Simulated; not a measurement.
# Cs2Gd2Hg2Se6, PBE: a self-consistent calculation at fixed positions

Program: an electronic-structure code (development build), plane waves with its own PAW datasets. The cell is strained, with displaced atoms. It was generated, and needn't be a real material.

## Input

Lengths are in Å, energies in eV and positions fractional. Keys for the starting density, mixing and convergence are left out.

```yaml
crystal:
  lattice:
    - [4.328167, 0.009699, -0.000229]
    - [2.146079, -8.111947, 0.089027]
    - [0.000596, 0.1248, -11.425763]
  atoms:
    - { symbol: Cs, position: [0.817542, 0.532884, 0.766772] }
    - { symbol: Cs, position: [0.301083, 0.493235, 0.24661] }
    - { symbol: Gd, position: [0.060306, 0.00442, 0.01343] }
    - { symbol: Gd, position: [0.982847, 0.025794, 0.493651] }
    - { symbol: Hg, position: [0.428292, 0.020569, 0.724765] }
    - { symbol: Hg, position: [0.515423, 0.91088, 0.243739] }
    - { symbol: Se, position: [0.344642, 0.272913, 0.953666] }
    - { symbol: Se, position: [0.622265, 0.766576, 0.454057] }
    - { symbol: Se, position: [0.640027, 0.727413, 0.026181] }
    - { symbol: Se, position: [0.448729, 0.275807, 0.552559] }
    - { symbol: Se, position: [0.9989, 0.898095, 0.758667] }
    - { symbol: Se, position: [0.87292, 0.123997, 0.263688] }
kpoints:
  mp_grid: { grid: [4, 3, 2], shift: [0.0, 0.5, 0.0] }
magnetization:
  spin_polarized: false
scf:
  occupations: { method: fermi_dirac }
  lower_state_search: "off"
hamiltonian:
  pseudopotentials: { kind: paw }
  xc: pbe
basis:
  ecutwfc: 420
```

## Result

- Free energy: -90445.4575 eV per cell, -7537.1215 eV per atom (its zero depends on the PAW datasets)
- Energy extrapolated to zero smearing: -90444.5670 eV per cell
- Valence electrons: 190
- k-points at the start of the run: 14
- Spin: not polarised

Electrons near each atom are the smooth valence density's integral over a sphere (radii in Å: Cs 1.40, Gd 1.40, Hg 1.40, Se 1.40). The spheres may overlap, only waves up to 11 Å⁻¹ are summed, and the values aren't ionic charges.

| Atom | Electrons |
|---|---|
| Cs 1 | 6.69 |
| Cs 2 | 6.69 |
| Gd 3 | 15.70 |
| Gd 4 | 15.78 |
| Hg 5 | 18.70 |
| Hg 6 | 18.55 |
| Se 7 | 14.88 |
| Se 8 | 14.95 |
| Se 9 | 14.90 |
| Se 10 | 14.93 |
| Se 11 | 15.25 |
| Se 12 | 15.04 |

Long-wave Fourier components of the smooth valence density, as its integral over the cell times exp(-iG·r), in electrons:

| h k l | d, Å | Re | Im |
|---|---|---|---|
| 0 0 1 | 11.424 | -1.14 | 0.16 |
| 0 1 0 | 8.115 | 69.3 | 4.03 |
| 0 1 -1 | 6.685 | -12.9 | 3.99 |
| 0 1 1 | 6.548 | -0.04 | 4.83 |
| 0 0 2 | 5.712 | 4.21 | -0.73 |
| 0 1 -2 | 4.720 | -11.9 | -2.85 |
| 0 1 2 | 4.623 | -18.3 | -10.1 |
| 1 0 0 | 4.187 | -18.8 | 4.62 |
| 1 1 0 | 4.177 | -11.9 | -5.15 |
| 0 2 0 | 4.058 | 9.78 | 9.69 |
| 1 0 1 | 3.938 | 22.4 | -5.28 |
| 1 1 -1 | 3.930 | 5.77 | -1.08 |
| 1 0 -1 | 3.924 | -10.3 | -15.7 |
| 1 1 1 | 3.916 | -18.4 | -16.6 |

This state isn't known to be the ground state.
